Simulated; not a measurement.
# LaO, PBE with spin-orbit coupling: a self-consistent calculation at fixed positions

Program: an electronic-structure code (development build), plane waves with its own PAW datasets. The cell is a known structure type with other elements put in, at an estimated volume. It was generated, and needn't be a real material.

## Input

Lengths are in Å, energies in eV and positions fractional. Keys for the starting density, mixing and convergence are left out.

```yaml
crystal:
  lattice:
    - [0.0, 2.586232, 2.586232]
    - [2.586232, 0.0, 2.586232]
    - [2.586232, 2.586232, 0.0]
  atoms:
    - { symbol: La, position: [0.0, 0.0, 0.0] }
    - { symbol: O, position: [0.5, 0.5, 0.5] }
kpoints:
  mp_grid: { grid: [6, 6, 6], shift: [0.0, 0.0, 0.0] }
magnetization:
  noncollinear: true
  spin_orbit: true
scf:
  occupations: { method: fermi_dirac, width: 0.0893 }
hamiltonian:
  pseudopotentials: { kind: paw_fr }
  xc: pbe
basis:
  ecutwfc: 420
```

## Result

- Free energy: -6826.0630 eV per cell, -3413.0315 eV per atom (its zero depends on the PAW datasets)
- Energy extrapolated to zero smearing: -6826.0559 eV per cell
- Valence electrons: 17
- k-points at the start of the run: 16
- Spin: spinor wavefunctions, with every site's spin moment under 0.01 μB

Electrons near each atom are the smooth valence density's integral over a sphere (radii in Å: La 1.40, O 0.95). The spheres may overlap, only waves up to 11 Å⁻¹ are summed, and the values aren't ionic charges.

| Atom | Electrons |
|---|---|
| La 1 | 8.34 |
| O 2 | 5.63 |

Long-wave Fourier components of the smooth valence density, as its integral over the cell times exp(-iG·r), in electrons:

| h k l | d, Å | Re | Im |
|---|---|---|---|
| 0 0 1 | 2.986 | -0.48 | 0.00 |
| 0 1 0 | 2.986 | -0.48 | 0.00 |
| 1 0 0 | 2.986 | -0.48 | 0.00 |
| 1 1 1 | 2.986 | -0.48 | 0.00 |
| 0 1 1 | 2.586 | 7.06 | 0.00 |
| 1 0 1 | 2.586 | 7.06 | 0.00 |
| 1 1 0 | 2.586 | 7.06 | 0.00 |
| 0 1 -1 | 1.829 | 3.54 | 0.00 |
| 1 0 -1 | 1.829 | 3.54 | 0.00 |
| 1 1 2 | 1.829 | 3.54 | 0.00 |
| 1 2 1 | 1.829 | 3.54 | 0.00 |
| 1 -1 0 | 1.829 | 3.54 | 0.00 |
| 2 1 1 | 1.829 | 3.54 | 0.00 |
| 0 1 2 | 1.560 | -1.66 | 0.00 |

This state isn't known to be the ground state.
